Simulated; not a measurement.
# Gd2Cs2Zn2Se6, a composed functional: a self-consistent calculation at fixed positions

Program: an electronic-structure code (development build), plane waves with its own PAW datasets. The cell is a known structure type with other elements put in, at an estimated volume. It was generated, and needn't be a real material.

## Input

Lengths are in Å, energies in eV and positions fractional. Keys for the starting density, mixing and convergence are left out.

```yaml
crystal:
  lattice:
    - [4.225565, 0.0, 0.0]
    - [2.112783, -7.818343, 0.0]
    - [0.0, 0.0, -11.017047]
  atoms:
    - { symbol: Gd, position: [0.0, 0.0, 0.0] }
    - { symbol: Gd, position: [0.0, 0.0, 0.5] }
    - { symbol: Cs, position: [0.74231, 0.51538, 0.75] }
    - { symbol: Cs, position: [0.25769, 0.48462, 0.25] }
    - { symbol: Zn, position: [0.45829, 0.08342, 0.75] }
    - { symbol: Zn, position: [0.54171, 0.91658, 0.25] }
    - { symbol: Se, position: [0.37863, 0.24274, 0.95287] }
    - { symbol: Se, position: [0.62137, 0.75726, 0.45287] }
    - { symbol: Se, position: [0.62137, 0.75726, 0.04713] }
    - { symbol: Se, position: [0.37863, 0.24274, 0.54713] }
    - { symbol: Se, position: [0.0596, 0.8808, 0.75] }
    - { symbol: Se, position: [0.9404, 0.1192, 0.25] }
kpoints:
  mp_grid: { grid: [5, 3, 2], shift: [0.5, 0.0, 0.5] }
magnetization:
  spin_polarized: false
scf:
  occupations: { method: fermi_dirac }
  lower_state_search: "off"
hamiltonian:
  pseudopotentials: { kind: paw }
  xc: { exchange: { b88: 0.62, pbe: 0.38 }, correlation: lda }
total_charge: 1
basis:
  ecutwfc: 420
```

## Result

- Free energy: -70157.7491 eV per cell, -5846.4791 eV per atom (its zero depends on the PAW datasets)
- Energy extrapolated to zero smearing: -70157.4064 eV per cell
- Valence electrons: 173
- k-points at the start of the run: 8
- Spin: not polarised

Electrons near each atom are the smooth valence density's integral over a sphere (radii in Å: Gd 1.40, Cs 1.40, Zn 1.40, Se 1.40). The spheres may overlap, only waves up to 11 Å⁻¹ are summed, and the values aren't ionic charges.

| Atom | Electrons |
|---|---|
| Gd 1 | 15.76 |
| Gd 2 | 15.76 |
| Cs 3 | 6.70 |
| Cs 4 | 6.70 |
| Zn 5 | 11.15 |
| Zn 6 | 11.15 |
| Se 7 | 15.03 |
| Se 8 | 15.03 |
| Se 9 | 15.03 |
| Se 10 | 15.03 |
| Se 11 | 15.07 |
| Se 12 | 15.07 |

Long-wave Fourier components of the smooth valence density, as its integral over the cell times exp(-iG·r), in electrons:

| h k l | d, Å | Re | Im |
|---|---|---|---|
| 0 1 0 | 7.818 | 61.8 | 0.00 |
| 0 1 1 | 6.376 | 6.72 | 0.00 |
| 0 1 -1 | 6.376 | -6.72 | 0.00 |
| 0 0 2 | 5.508 | 14.9 | 0.00 |
| 0 1 2 | 4.503 | 2.99 | 0.00 |
| 0 1 -2 | 4.503 | 2.99 | 0.00 |
| 1 0 0 | 4.079 | -6.52 | 0.00 |
| 1 1 0 | 4.079 | -6.52 | 0.00 |
| 0 2 0 | 3.909 | -4.77 | 0.00 |
| 1 0 1 | 3.825 | 15.3 | 0.00 |
| 1 0 -1 | 3.825 | -15.3 | 0.00 |
| 1 1 1 | 3.825 | -15.3 | 0.00 |
| 1 1 -1 | 3.825 | 15.3 | 0.00 |
| 0 2 1 | 3.684 | -5.56 | 0.00 |

This state isn't known to be the ground state.
